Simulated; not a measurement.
# Ga2Ti6, PBE: a self-consistent calculation at fixed positions

Program: an electronic-structure code (development build), plane waves with its own PAW datasets. The cell is strained, with displaced atoms. It was generated, and needn't be a real material.

## Input

Lengths are in Å, energies in eV and positions fractional. Keys for the starting density, mixing and convergence are left out.

```yaml
crystal:
  lattice:
    - [5.886801, -0.095785, 0.000678]
    - [-3.026353, 5.082476, 0.017326]
    - [0.000547, 0.016465, 4.782175]
  atoms:
    - { symbol: Ga, position: [0.383431, 0.683046, 0.236631] }
    - { symbol: Ga, position: [0.66692, 0.331498, 0.714135] }
    - { symbol: Ti, position: [0.851303, 0.676224, 0.282436] }
    - { symbol: Ti, position: [0.177902, 0.87254, 0.763726] }
    - { symbol: Ti, position: [0.337405, 0.179799, 0.234708] }
    - { symbol: Ti, position: [0.134753, 0.321931, 0.735812] }
    - { symbol: Ti, position: [0.841276, 0.182146, 0.236337] }
    - { symbol: Ti, position: [0.638326, 0.817035, 0.744983] }
kpoints:
  mp_grid: { grid: [4, 4, 4], shift: [0.0, 0.5, 0.5] }
magnetization:
  spin_polarized: false
scf:
  occupations: { method: fermi_dirac }
  lower_state_search: "off"
hamiltonian:
  pseudopotentials: { kind: paw }
  xc: pbe
basis:
  ecutwfc: 420
```

## Result

- Free energy: -22565.7626 eV per cell, -2820.7203 eV per atom (its zero depends on the PAW datasets)
- Energy extrapolated to zero smearing: -22565.6045 eV per cell
- Valence electrons: 98
- k-points at the start of the run: 32
- Spin: not polarised

Electrons near each atom are the smooth valence density's integral over a sphere (radii in Å: Ga 1.40, Ti 1.40). The spheres may overlap, only waves up to 11 Å⁻¹ are summed, and the values aren't ionic charges.

| Atom | Electrons |
|---|---|
| Ga 1 | 12.18 |
| Ga 2 | 12.19 |
| Ti 3 | 10.86 |
| Ti 4 | 10.87 |
| Ti 5 | 10.85 |
| Ti 6 | 10.86 |
| Ti 7 | 10.85 |
| Ti 8 | 10.86 |

Long-wave Fourier components of the smooth valence density, as its integral over the cell times exp(-iG·r), in electrons:

| h k l | d, Å | Re | Im |
|---|---|---|---|
| 1 -1 0 | 5.154 | 0.08 | 1.03 |
| 0 1 0 | 5.032 | 0.37 | -1.42 |
| 1 0 0 | 5.009 | -3.42 | 1.30 |
| 0 0 1 | 4.782 | -2.09 | -0.04 |
| 1 -1 -1 | 3.511 | -3.78 | 4.26 |
| 1 -1 1 | 3.500 | 2.85 | 0.83 |
| 0 1 1 | 3.479 | 6.59 | 2.26 |
| 1 0 1 | 3.466 | -1.97 | -2.89 |
| 0 1 -1 | 3.455 | -0.98 | -0.73 |
| 1 0 -1 | 3.452 | 0.88 | -5.46 |
| 1 -2 0 | 2.957 | 4.39 | -4.83 |
| 2 -1 0 | 2.942 | 2.36 | -6.29 |
| 1 1 0 | 2.874 | 3.35 | -8.64 |
| 2 -2 0 | 2.577 | -33.0 | -0.77 |

This state isn't known to be the ground state.
